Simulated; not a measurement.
# Sn2Lu2Au2, HSE06: a self-consistent calculation at fixed positions

Program: an electronic-structure code (development build), plane waves with its own PAW datasets. The cell is strained, with displaced atoms. It was generated, and needn't be a real material.

## Input

Lengths are in Å, energies in eV and positions fractional. Keys for the starting density, mixing and convergence are left out.

```yaml
crystal:
  lattice:
    - [-3.343353, -0.121353, 3.155388]
    - [3.437276, 0.16081, 3.249311]
    - [0.282163, 6.179968, 0.039458]
  atoms:
    - { symbol: Sn, position: [0.987662, 0.004083, 0.9998] }
    - { symbol: Sn, position: [0.460723, 0.476926, 0.502583] }
    - { symbol: Lu, position: [0.014154, 0.014856, 0.507797] }
    - { symbol: Lu, position: [0.481803, 0.507075, 0.003666] }
    - { symbol: Au, position: [0.972096, 0.467802, 0.256974] }
    - { symbol: Au, position: [0.501757, 0.000416, 0.760679] }
kpoints:
  mp_grid: { grid: [3, 2, 2], shift: [0, 0, 0] }
magnetization:
  spin_polarized: false
scf:
  occupations: { method: fermi_dirac }
hamiltonian:
  pseudopotentials: { kind: paw }
  xc: hse06
basis:
  ecutwfc: 420
```

## Result

The hybrid ran on the mesh above. Its free energy and density were then corrected to a 4×4×3 mesh, by adding the change that a PBE run showed between the two meshes.

- Free energy: -67829.3328 eV per cell, -11304.8888 eV per atom (its zero depends on the PAW datasets)
- Valence electrons: 116
- k-points at the start of the run: 8
- Spin: not polarised

Electrons near each atom are the smooth valence density's integral over a sphere (radii in Å: Sn 1.40, Lu 1.40, Au 1.40). The spheres may overlap, only waves up to 11 Å⁻¹ are summed, and the values aren't ionic charges.

| Atom | Electrons |
|---|---|
| Sn 1 | 12.45 |
| Sn 2 | 12.47 |
| Lu 3 | 23.05 |
| Lu 4 | 22.99 |
| Au 5 | 18.24 |
| Au 6 | 18.25 |

Long-wave Fourier components of the smooth valence density, as the integral over the cell of the density times exp(-iG·r), in electrons:

| h k l | d, Å | Re | Im |
|---|---|---|---|
| 0 0 1 | 6.163 | 0.41 | 0.77 |
| 0 1 0 | 4.714 | 0.36 | -6.04 |
| 1 0 0 | 4.585 | 0.11 | -3.17 |
| 0 1 1 | 3.874 | -20.3 | 33.2 |
| 1 0 -1 | 3.772 | -23.1 | 28.8 |
| 0 1 -1 | 3.626 | -14.8 | -24.1 |
| 1 0 1 | 3.592 | -18.2 | -23.0 |
| 1 -1 0 | 3.379 | 28.5 | 5.30 |
| 1 1 0 | 3.201 | 28.0 | -2.72 |
| 0 0 2 | 3.081 | 27.6 | -0.11 |
| 1 -1 -1 | 3.078 | -0.76 | 2.04 |
| 1 -1 1 | 2.860 | -0.20 | 3.13 |
| 1 1 1 | 2.853 | -3.60 | 1.58 |
| 1 1 -1 | 2.828 | 4.64 | 2.03 |

This state isn't known to be the ground state.
